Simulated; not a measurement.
# Pd2Cu2Se10Na2, a composed functional: a self-consistent calculation at fixed positions

Program: an electronic-structure code (development build), plane waves with its own PAW datasets. The cell is a known structure type with other elements put in, at an estimated volume. It was generated, and needn't be a real material.

## Input

Lengths are in Å, energies in eV and positions fractional. Keys for the starting density, mixing and convergence are left out.

```yaml
crystal:
  lattice:
    - [5.995279, 0.0, 0.0]
    - [0.0, 7.090917, 0.0]
    - [-1.858722, 0.0, 8.446924]
  atoms:
    - { symbol: Pd, position: [0.5, 0.0, 0.5] }
    - { symbol: Pd, position: [0.5, 0.5, 0.5] }
    - { symbol: Cu, position: [0.1188, 0.25, 0.6075] }
    - { symbol: Cu, position: [0.8812, 0.75, 0.3925] }
    - { symbol: Se, position: [0.72847, 0.25, 0.63669] }
    - { symbol: Se, position: [0.27153, 0.75, 0.36331] }
    - { symbol: Se, position: [0.7201, 0.25, 0.89906] }
    - { symbol: Se, position: [0.2799, 0.75, 0.10094] }
    - { symbol: Se, position: [0.0389, 0.75, 0.66621] }
    - { symbol: Se, position: [0.9611, 0.25, 0.33379] }
    - { symbol: Se, position: [0.31551, 0.98614, 0.71983] }
    - { symbol: Se, position: [0.68449, 0.48614, 0.28017] }
    - { symbol: Se, position: [0.68449, 0.01386, 0.28017] }
    - { symbol: Se, position: [0.31551, 0.51386, 0.71983] }
    - { symbol: Na, position: [0.2612, 0.25, 0.0455] }
    - { symbol: Na, position: [0.7388, 0.75, 0.9545] }
kpoints:
  mp_grid: { grid: [3, 3, 2], shift: [0.5, 0.0, 0.5] }
magnetization:
  spin_polarized: false
scf:
  occupations: { method: fermi_dirac }
  lower_state_search: "off"
hamiltonian:
  pseudopotentials: { kind: paw }
  xc: { exchange: r2scan, correlation: pbesol }
basis:
  ecutwfc: 500
```

## Result

- Free energy: -85087.3927 eV per cell, -5317.9620 eV per atom (its zero depends on the PAW datasets)
- Energy extrapolated to zero smearing: -85087.3924 eV per cell
- Valence electrons: 252
- k-points at the start of the run: 6
- Spin: not polarised

Electrons near each atom are the smooth valence density's integral over a sphere (radii in Å: Pd 1.40, Cu 1.40, Se 1.40, Na 1.40). The spheres may overlap, only waves up to 11 Å⁻¹ are summed, and the values aren't ionic charges.

| Atom | Electrons |
|---|---|
| Pd 1 | 17.62 |
| Pd 2 | 17.62 |
| Cu 3 | 18.87 |
| Cu 4 | 18.87 |
| Se 5 | 15.36 |
| Se 6 | 15.36 |
| Se 7 | 15.08 |
| Se 8 | 15.08 |
| Se 9 | 15.18 |
| Se 10 | 15.18 |
| Se 11 | 15.25 |
| Se 12 | 15.25 |
| Se 13 | 15.25 |
| Se 14 | 15.25 |
| Na 15 | 8.12 |
| Na 16 | 8.12 |

Long-wave Fourier components of the smooth valence density, as its integral over the cell times exp(-iG·r), in electrons:

| h k l | d, Å | Re | Im |
|---|---|---|---|
| 0 0 1 | 8.447 | -67.9 | 0.00 |
| 1 0 0 | 5.855 | -11.6 | 0.00 |
| 0 1 1 | 5.431 | 26.2 | 0.00 |
| 0 1 -1 | 5.431 | -26.2 | 0.00 |
| 1 0 -1 | 5.384 | -30.0 | 0.00 |
| 1 1 0 | 4.515 | 25.1 | 0.00 |
| 1 -1 0 | 4.515 | -25.1 | 0.00 |
| 1 0 1 | 4.391 | 26.1 | 0.00 |
| 1 1 -1 | 4.288 | 13.2 | 0.00 |
| 1 -1 -1 | 4.288 | -13.2 | 0.00 |
| 0 0 2 | 4.223 | -8.28 | 0.00 |
| 1 0 -2 | 3.839 | 32.7 | 0.00 |
| 1 1 1 | 3.733 | -5.78 | 0.00 |
| 1 -1 1 | 3.733 | 5.78 | 0.00 |

This state isn't known to be the ground state.
